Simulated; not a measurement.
# Ga2Ca2N2, a composed functional: a self-consistent calculation at fixed positions

Program: an electronic-structure code (development build), plane waves with its own PAW datasets. The cell is strained, with displaced atoms. It was generated, and needn't be a real material.

## Input

Lengths are in Å, energies in eV and positions fractional. Keys for the starting density, mixing and convergence are left out.

```yaml
crystal:
  lattice:
    - [3.637574, 0.019522, 0.034778]
    - [0.019522, 3.64882, 0.001146]
    - [0.073628, 0.002427, 7.67818]
  atoms:
    - { symbol: Ga, position: [0.948983, 0.553894, 0.080535] }
    - { symbol: Ga, position: [0.53833, 0.01012, 0.920787] }
    - { symbol: Ca, position: [0.052113, 0.447952, 0.660731] }
    - { symbol: Ca, position: [0.519386, 0.011991, 0.348756] }
    - { symbol: "N", position: [0.004025, 0.549065, 0.317108] }
    - { symbol: "N", position: [0.500713, 0.033702, 0.684173] }
kpoints:
  mp_grid: { grid: [5, 5, 3], shift: [0.5, 0.5, 0.0] }
magnetization:
  spin_polarized: false
scf:
  occupations: { method: gaussian, width: 0.0145 }
  lower_state_search: "off"
hamiltonian:
  pseudopotentials: { kind: paw }
  xc: { exchange: { slater: 0.65, pbe: 0.35 }, correlation: lda }
basis:
  ecutwfc: 420
```

## Result

- Free energy: -11846.0210 eV per cell, -1974.3368 eV per atom (its zero depends on the PAW datasets)
- Energy extrapolated to zero smearing: -11846.0210 eV per cell
- Valence electrons: 56
- k-points at the start of the run: 38
- Spin: not polarised

Electrons near each atom are the smooth valence density's integral over a sphere (radii in Å: Ga 1.40, Ca 1.40, N 1.02). The spheres may overlap, only waves up to 11 Å⁻¹ are summed, and the values aren't ionic charges.

| Atom | Electrons |
|---|---|
| Ga 1 | 12.41 |
| Ga 2 | 12.42 |
| Ca 3 | 8.61 |
| Ca 4 | 8.52 |
| N 5 | 4.79 |
| N 6 | 4.83 |

Long-wave Fourier components of the smooth valence density, as its integral over the cell times exp(-iG·r), in electrons:

| h k l | d, Å | Re | Im |
|---|---|---|---|
| 0 0 1 | 7.677 | 7.44 | 0.22 |
| 0 0 2 | 3.839 | 0.35 | 0.24 |
| 0 1 0 | 3.649 | 0.97 | 0.47 |
| 1 0 0 | 3.637 | -0.52 | 4.16 |
| 1 0 1 | 3.311 | 2.73 | -0.59 |
| 0 1 1 | 3.296 | 4.90 | 9.08 |
| 0 1 -1 | 3.295 | -4.86 | -2.31 |
| 1 0 -1 | 3.263 | -2.31 | 11.1 |
| 1 0 2 | 2.666 | -2.06 | -14.9 |
| 0 1 2 | 2.645 | 1.23 | 20.2 |
| 0 1 -2 | 2.644 | 0.20 | -16.4 |
| 1 0 -2 | 2.615 | 0.78 | 21.0 |
| 1 1 0 | 2.590 | -31.9 | 5.26 |
| 1 -1 0 | 2.562 | -29.2 | -1.91 |

This state isn't known to be the ground state.
